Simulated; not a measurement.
# Te2I2Bi2, a composed functional: a self-consistent calculation at fixed positions

Program: an electronic-structure code (development build), plane waves with its own PAW datasets. The cell is strained, with displaced atoms. It was generated, and needn't be a real material.

## Input

Lengths are in Å, energies in eV and positions fractional. Keys for the starting density, mixing and convergence are left out.

```yaml
crystal:
  lattice:
    - [6.72373, 3.931707, 0.068047]
    - [-2.226007, 3.905316, -0.014687]
    - [4.539927, 0.024084, 6.883051]
  atoms:
    - { symbol: Te, position: [0.084909, 0.23178, 0.440498] }
    - { symbol: Te, position: [0.615798, 0.674302, 0.414249] }
    - { symbol: I, position: [0.299327, 0.318689, 0.729549] }
    - { symbol: I, position: [0.811809, 0.885055, 0.702559] }
    - { symbol: Bi, position: [0.979094, 0.922596, 0.04255] }
    - { symbol: Bi, position: [0.499455, 0.494346, 0.953001] }
kpoints:
  mp_grid: { grid: [2, 3, 2], shift: [0, 0, 0] }
magnetization:
  spin_polarized: false
scf:
  occupations: { method: gaussian, width: 0.0747 }
hamiltonian:
  pseudopotentials: { kind: paw }
  xc: { exchange: pbe, correlation: pbe, exx: { coeff: 0.145 } }
basis:
  ecutwfc: 420
```

## Result

The hybrid ran on the mesh above. Its free energy and density were then corrected to a 3×4×3 mesh, by adding the change that a PBE run showed between the two meshes.

- Free energy: -53784.9557 eV per cell, -8964.1593 eV per atom (its zero depends on the PAW datasets)
- Valence electrons: 96
- k-points at the start of the run: 8
- Spin: not polarised

Electrons near each atom are the smooth valence density's integral over a sphere (radii in Å: Te 1.40, I 1.40, Bi 1.40). The spheres may overlap, only waves up to 11 Å⁻¹ are summed, and the values aren't ionic charges.

| Atom | Electrons |
|---|---|
| Te 1 | 13.96 |
| Te 2 | 13.93 |
| I 3 | 15.02 |
| I 4 | 14.96 |
| Bi 5 | 12.54 |
| Bi 6 | 12.66 |

Long-wave Fourier components of the smooth valence density, as its integral over the cell times exp(-iG·r), in electrons:

| h k l | d, Å | Re | Im |
|---|---|---|---|
| 0 0 1 | 6.841 | -7.12 | 17.1 |
| 1 0 1 | 6.820 | 0.19 | -7.29 |
| 1 0 0 | 6.717 | 2.55 | 3.46 |
| 0 1 -1 | 4.279 | -5.76 | 4.61 |
| 0 1 0 | 4.262 | -1.11 | 0.08 |
| 1 0 2 | 3.966 | 4.53 | -10.8 |
| 1 1 0 | 3.912 | -2.52 | 4.36 |
| 1 0 -1 | 3.905 | -5.59 | 2.21 |
| 2 0 1 | 3.894 | -7.60 | -2.35 |
| 1 -1 1 | 3.874 | -3.91 | -2.43 |
| 0 0 2 | 3.420 | 7.48 | 7.84 |
| 2 0 2 | 3.410 | 56.6 | -10.4 |
| 1 1 1 | 3.400 | -1.20 | 10.6 |
| 1 -1 2 | 3.393 | -2.54 | 4.67 |

This state isn't known to be the ground state.
